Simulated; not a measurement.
# PdSn2, a composed functional: a self-consistent calculation at fixed positions

Program: an electronic-structure code (development build), plane waves with its own PAW datasets. The cell is a known structure type with other elements put in, at an estimated volume. It was generated, and needn't be a real material.

## Input

Lengths are in Å, energies in eV and positions fractional. Keys for the starting density, mixing and convergence are left out.

```yaml
crystal:
  lattice:
    - [0.0, 3.21348138, 3.21348138]
    - [3.21348138, 0.0, 3.21348138]
    - [3.21348138, 3.21348138, 0.0]
  atoms:
    - { symbol: Pd, position: [0.0, 0.0, 0.0] }
    - { symbol: Sn, position: [0.25, 0.25, 0.25] }
    - { symbol: Sn, position: [0.75, 0.75, 0.75] }
kpoints:
  mp_grid: { grid: [5, 5, 5], shift: [0.0, 0.0, 0.0] }
magnetization:
  spin_polarized: false
scf:
  occupations: { method: fermi_dirac }
  lower_state_search: "off"
hamiltonian:
  pseudopotentials: { kind: paw }
  xc:
    exchange: { pbe: { weight: 1.0, kappa: 0.56, mu: 0.1909 } }
    correlation: { pbe: { weight: 1.0, beta: 0.0312 } }
basis:
  ecutwfc: 420
```

## Result

- Free energy: -18990.1071 eV per cell, -6330.0357 eV per atom (its zero depends on the PAW datasets)
- Energy extrapolated to zero smearing: -18990.0720 eV per cell
- Valence electrons: 46
- k-points at the start of the run: 10
- Spin: not polarised

Electrons near each atom are the smooth valence density's integral over a sphere (radii in Å: Pd 1.40, Sn 1.40). The spheres may overlap, only waves up to 11 Å⁻¹ are summed, and the values aren't ionic charges.

| Atom | Electrons |
|---|---|
| Pd 1 | 17.48 |
| Sn 2 | 12.30 |
| Sn 3 | 12.30 |

Long-wave Fourier components of the smooth valence density, as the integral over the cell of the density times exp(-iG·r), in electrons:

| h k l | d, Å | Re | Im |
|---|---|---|---|
| 0 1 0 | 3.711 | 13.5 | 0.00 |
| 1 0 0 | 3.711 | 13.5 | 0.00 |
| 1 1 1 | 3.711 | 13.5 | 0.00 |
| 0 0 1 | 3.711 | 13.5 | 0.00 |
| 0 1 1 | 3.213 | -4.96 | 0.00 |
| 1 0 1 | 3.213 | -4.96 | 0.00 |
| 1 1 0 | 3.213 | -4.96 | 0.00 |
| 1 1 2 | 2.272 | 21.0 | 0.00 |
| 1 2 1 | 2.272 | 21.0 | 0.00 |
| 1 -1 0 | 2.272 | 21.0 | 0.00 |
| 2 1 1 | 2.272 | 21.0 | 0.00 |
| 0 1 -1 | 2.272 | 21.0 | 0.00 |
| 1 0 -1 | 2.272 | 21.0 | 0.00 |
| 1 2 2 | 1.938 | 6.96 | 0.00 |

This state isn't known to be the ground state.
